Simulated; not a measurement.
# Si4As8, a composed functional: a self-consistent calculation at fixed positions

Program: an electronic-structure code (development build), plane waves with its own PAW datasets. The cell is strained, with displaced atoms. It was generated, and needn't be a real material.

## Input

Lengths are in Å, energies in eV and positions fractional. Keys for the starting density, mixing and convergence are left out.

```yaml
crystal:
  lattice:
    - [5.951086, -0.012916, -0.020454]
    - [-0.012916, 6.031391, -0.032534]
    - [-0.020454, -0.032534, 6.05197]
  atoms:
    - { symbol: Si, position: [0.011455, 0.989506, 0.016409] }
    - { symbol: Si, position: [0.49631, 0.953718, 0.521151] }
    - { symbol: Si, position: [0.505242, 0.50977, 0.988305] }
    - { symbol: Si, position: [0.998659, 0.488941, 0.469275] }
    - { symbol: As, position: [0.410121, 0.360673, 0.399289] }
    - { symbol: As, position: [0.069971, 0.662875, 0.876215] }
    - { symbol: As, position: [0.939162, 0.067764, 0.646238] }
    - { symbol: As, position: [0.596006, 0.869225, 0.153317] }
    - { symbol: As, position: [0.61502, 0.646091, 0.627779] }
    - { symbol: As, position: [0.94816, 0.379953, 0.155238] }
    - { symbol: As, position: [0.110738, 0.900442, 0.37468] }
    - { symbol: As, position: [0.40928, 0.077611, 0.909095] }
kpoints:
  mp_grid: { grid: [3, 3, 3], shift: [0.0, 0.0, 0.0] }
magnetization:
  spin_polarized: false
scf:
  occupations: { method: fermi_dirac }
  lower_state_search: "off"
hamiltonian:
  pseudopotentials: { kind: paw }
  xc: { exchange: r2scan, correlation: pbesol }
basis:
  ecutwfc: 500
```

## Result

- Free energy: -41521.1477 eV per cell, -3460.0956 eV per atom (its zero depends on the PAW datasets)
- Energy extrapolated to zero smearing: -41521.1120 eV per cell
- Valence electrons: 136
- k-points at the start of the run: 14
- Spin: not polarised

Electrons near each atom are the smooth valence density's integral over a sphere (radii in Å: Si 1.40, As 1.40). The spheres may overlap, only waves up to 11 Å⁻¹ are summed, and the values aren't ionic charges.

| Atom | Electrons |
|---|---|
| Si 1 | 3.89 |
| Si 2 | 3.81 |
| Si 3 | 3.17 |
| Si 4 | 3.66 |
| As 5 | 14.08 |
| As 6 | 14.29 |
| As 7 | 14.42 |
| As 8 | 14.45 |
| As 9 | 14.49 |
| As 10 | 14.46 |
| As 11 | 14.54 |
| As 12 | 14.33 |

Long-wave Fourier components of the smooth valence density, as its integral over the cell times exp(-iG·r), in electrons:

| h k l | d, Å | Re | Im |
|---|---|---|---|
| 0 0 1 | 6.052 | -1.65 | -2.83 |
| 0 1 0 | 6.031 | 10.4 | 9.38 |
| 1 0 0 | 5.951 | 3.82 | -3.08 |
| 0 1 -1 | 4.295 | 9.37 | -1.68 |
| 1 0 -1 | 4.258 | 3.86 | -2.41 |
| 0 1 1 | 4.249 | -5.17 | 4.98 |
| 1 -1 0 | 4.245 | 5.91 | -4.04 |
| 1 0 1 | 4.229 | -1.47 | 0.95 |
| 1 1 0 | 4.227 | -5.84 | -4.65 |
| 1 1 -1 | 3.486 | -25.3 | -5.67 |
| 1 -1 1 | 3.480 | -29.5 | 5.55 |
| 1 -1 -1 | 3.471 | -38.8 | -6.36 |
| 1 1 1 | 3.445 | -31.1 | 6.22 |
| 0 0 2 | 3.026 | 1.24 | 0.27 |

This state isn't known to be the ground state.
